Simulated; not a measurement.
# F4K2P2S2, PBE: a self-consistent calculation at fixed positions

Program: an electronic-structure code (development build), plane waves with its own PAW datasets. The cell is a known structure type with other elements put in, then strained and with its atoms displaced. It was generated, and needn't be a real material.

## Input

Lengths are in Å, energies in eV and positions fractional. Keys for the starting density, mixing and convergence are left out.

```yaml
crystal:
  lattice:
    - [7.458508, -0.086049, -0.106221]
    - [-0.069994, 6.187741, 0.040892]
    - [-1.587366, 0.04957, 4.760161]
  atoms:
    - { symbol: F, position: [0.700863, 0.035278, 0.339019] }
    - { symbol: F, position: [0.267998, 0.531086, 0.653623] }
    - { symbol: F, position: [0.312779, 0.956913, 0.685389] }
    - { symbol: F, position: [0.690272, 0.435947, 0.371655] }
    - { symbol: K, position: [0.250503, 0.219312, 0.125969] }
    - { symbol: K, position: [0.712866, 0.74248, 0.819374] }
    - { symbol: P, position: [0.908691, 0.270156, 0.789704] }
    - { symbol: P, position: [0.129055, 0.712175, 0.211227] }
    - { symbol: S, position: [0.805977, 0.226798, 0.447936] }
    - { symbol: S, position: [0.16386, 0.768645, 0.62694] }
kpoints:
  mp_grid: { grid: [3, 3, 4], shift: [0.0, 0.0, 0.0] }
magnetization:
  spin_polarized: false
scf:
  occupations: { method: fermi_dirac }
  lower_state_search: "off"
hamiltonian:
  pseudopotentials: { kind: paw }
  xc: pbe
basis:
  ecutwfc: 420
```

## Result

- Free energy: -9615.4483 eV per cell, -961.5448 eV per atom (its zero depends on the PAW datasets)
- Energy extrapolated to zero smearing: -9615.4310 eV per cell
- Valence electrons: 68
- k-points at the start of the run: 19
- Spin: not polarised

Electrons near each atom are the smooth valence density's integral over a sphere (radii in Å: F 0.96, K 1.40, P 1.39, S 1.32). The spheres may overlap, only waves up to 11 Å⁻¹ are summed, and the values aren't ionic charges.

| Atom | Electrons |
|---|---|
| F 1 | 6.98 |
| F 2 | 6.77 |
| F 3 | 6.84 |
| F 4 | 6.88 |
| K 5 | 7.91 |
| K 6 | 7.82 |
| P 7 | 5.54 |
| P 8 | 4.61 |
| S 9 | 8.85 |
| S 10 | 6.84 |

Long-wave Fourier components of the smooth valence density, as its integral over the cell times exp(-iG·r), in electrons:

| h k l | d, Å | Re | Im |
|---|---|---|---|
| 1 0 0 | 7.041 | 1.52 | -0.80 |
| 0 1 0 | 6.186 | 1.05 | -1.05 |
| 0 0 1 | 4.737 | -11.2 | 3.94 |
| 1 0 -1 | 4.715 | -6.63 | -5.23 |
| 1 -1 0 | 4.688 | -6.39 | 0.82 |
| 1 1 0 | 4.608 | 3.07 | -1.14 |
| 1 -1 -1 | 3.795 | 17.6 | -0.26 |
| 0 1 1 | 3.784 | -11.3 | -0.88 |
| 0 1 -1 | 3.738 | 14.5 | 1.37 |
| 1 1 -1 | 3.707 | -20.8 | -0.85 |
| 2 0 0 | 3.521 | -32.2 | -5.00 |
| 1 0 1 | 3.440 | 10.5 | -3.52 |
| 2 0 -1 | 3.416 | 17.0 | 2.05 |
| 0 2 0 | 3.093 | -0.06 | -0.50 |

This state isn't known to be the ground state.
